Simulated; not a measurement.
# Mn2S4Cs4, PBE: a self-consistent calculation at fixed positions

Program: an electronic-structure code (development build), plane waves with its own PAW datasets. The cell is a known structure type with other elements put in, at an estimated volume. It was generated, and needn't be a real material.

## Input

Lengths are in Å, energies in eV and positions fractional. Keys for the starting density, mixing and convergence are left out.

```yaml
crystal:
  lattice:
    - [0.0, 0.0, 6.55765]
    - [7.445542, 0.0, 0.0]
    - [3.722771, 7.026124, -3.278825]
  atoms:
    - { symbol: Mn, position: [0.25, 0.0, 0.0] }
    - { symbol: Mn, position: [0.75, 0.0, 0.0] }
    - { symbol: S, position: [0.90209, 0.27841, 0.80418] }
    - { symbol: S, position: [0.09791, 0.72159, 0.19582] }
    - { symbol: S, position: [0.59791, 0.08259, 0.19582] }
    - { symbol: S, position: [0.40209, 0.91741, 0.80418] }
    - { symbol: Cs, position: [0.14886, 0.19093, 0.29772] }
    - { symbol: Cs, position: [0.85114, 0.80907, 0.70228] }
    - { symbol: Cs, position: [0.35114, 0.48865, 0.70228] }
    - { symbol: Cs, position: [0.64886, 0.51135, 0.29772] }
kpoints:
  mp_grid: { grid: [3, 3, 3], shift: [0.0, 0.0, 0.0] }
magnetization:
  spin_polarized: false
scf:
  occupations: { method: fermi_dirac }
  lower_state_search: "off"
hamiltonian:
  pseudopotentials: { kind: paw }
  xc: pbe
basis:
  ecutwfc: 420
```

## Result

- Free energy: -34093.8904 eV per cell, -3409.3890 eV per atom (its zero depends on the PAW datasets)
- Energy extrapolated to zero smearing: -34093.6322 eV per cell
- Valence electrons: 90
- k-points at the start of the run: 8
- Spin: not polarised

Electrons near each atom are the smooth valence density's integral over a sphere (radii in Å: Mn 1.40, S 1.32, Cs 1.40). The spheres may overlap, only waves up to 11 Å⁻¹ are summed, and the values aren't ionic charges.

| Atom | Electrons |
|---|---|
| Mn 1 | 14.10 |
| Mn 2 | 14.10 |
| S 3 | 5.22 |
| S 4 | 5.22 |
| S 5 | 5.22 |
| S 6 | 5.22 |
| Cs 7 | 6.69 |
| Cs 8 | 6.69 |
| Cs 9 | 6.69 |
| Cs 10 | 6.69 |

Long-wave Fourier components of the smooth valence density, as its integral over the cell times exp(-iG·r), in electrons:

| h k l | d, Å | Re | Im |
|---|---|---|---|
| 0 0 1 | 7.026 | 26.5 | 0.00 |
| 0 1 0 | 6.579 | 25.9 | 0.00 |
| 0 1 1 | 6.579 | 25.9 | 0.00 |
| 1 1 1 | 4.031 | -1.72 | 0.00 |
| 1 1 -1 | 4.031 | 1.72 | 0.00 |
| 1 -1 0 | 4.031 | 1.72 | 0.00 |
| 1 -1 -2 | 4.031 | -1.72 | 0.00 |
| 0 1 2 | 3.965 | 31.2 | 0.00 |
| 0 1 -1 | 3.965 | 31.2 | 0.00 |
| 0 2 1 | 3.723 | 6.41 | 0.00 |
| 0 0 2 | 3.513 | -1.11 | 0.00 |
| 0 2 0 | 3.289 | 20.7 | 0.00 |
| 0 2 2 | 3.289 | 20.7 | 0.00 |
| 2 0 -1 | 3.279 | 4.60 | 0.00 |

This state isn't known to be the ground state.
